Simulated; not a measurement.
# Si4S4, r2SCAN: a self-consistent calculation at fixed positions

Program: an electronic-structure code (development build), plane waves with its own PAW datasets. The cell is a known structure type with other elements put in, at an estimated volume. It was generated, and needn't be a real material. It carries a charge of +1 e.

## Input

Lengths are in Å, energies in eV and positions fractional. Keys for the starting density, mixing and convergence are left out.

```yaml
crystal:
  lattice:
    - [4.143959, 0.0, 0.0]
    - [0.0, 10.190372, 0.0]
    - [0.0, 0.0, 3.625964]
  atoms:
    - { symbol: Si, position: [0.111, 0.121, 0.25] }
    - { symbol: Si, position: [0.889, 0.879, 0.75] }
    - { symbol: Si, position: [0.611, 0.379, 0.75] }
    - { symbol: Si, position: [0.389, 0.621, 0.25] }
    - { symbol: S, position: [0.5, 0.854, 0.25] }
    - { symbol: S, position: [0.5, 0.146, 0.75] }
    - { symbol: S, position: [0.0, 0.646, 0.75] }
    - { symbol: S, position: [0.0, 0.354, 0.25] }
kpoints:
  mp_grid: { grid: [4, 2, 5], shift: [0.5, 0.0, 0.5] }
magnetization:
  spin_polarized: false
scf:
  occupations: { method: fermi_dirac }
  lower_state_search: "off"
hamiltonian:
  pseudopotentials: { kind: paw }
  xc: r2scan
total_charge: 1
basis:
  ecutwfc: 500
```

## Result

- Free energy: -6186.3090 eV per cell, -773.2886 eV per atom (its zero depends on the PAW datasets)
- Energy extrapolated to zero smearing: -6186.2616 eV per cell
- Valence electrons: 39
- k-points at the start of the run: 12
- Spin: not polarised

Electrons near each atom are the smooth valence density's integral over a sphere (radii in Å: Si 1.40, S 1.32). The spheres may overlap, only waves up to 11 Å⁻¹ are summed, and the values aren't ionic charges.

| Atom | Electrons |
|---|---|
| Si 1 | 2.90 |
| Si 2 | 2.90 |
| Si 3 | 2.90 |
| Si 4 | 2.90 |
| S 5 | 5.27 |
| S 6 | 5.27 |
| S 7 | 5.27 |
| S 8 | 5.27 |

Long-wave Fourier components of the smooth valence density, as the integral over the cell of the density times exp(-iG·r), in electrons:

| h k l | d, Å | Re | Im |
|---|---|---|---|
| 0 2 0 | 5.095 | -4.03 | 0.00 |
| 1 1 0 | 3.839 | -4.87 | 0.00 |
| 1 -1 0 | 3.839 | -4.87 | 0.00 |
| 1 2 0 | 3.215 | -2.88 | 0.00 |
| 1 -2 0 | 3.215 | 2.88 | 0.00 |
| 0 2 1 | 2.954 | 6.11 | 0.00 |
| 0 2 -1 | 2.954 | -6.11 | 0.00 |
| 1 0 1 | 2.729 | -1.58 | 0.00 |
| 1 0 -1 | 2.729 | 1.58 | 0.00 |
| 1 1 1 | 2.636 | -7.71 | 0.00 |
| 1 1 -1 | 2.636 | 7.71 | 0.00 |
| 1 -1 1 | 2.636 | 7.71 | 0.00 |
| 1 -1 -1 | 2.636 | -7.71 | 0.00 |
| 1 3 0 | 2.627 | 6.44 | 0.00 |

This state isn't known to be the ground state.
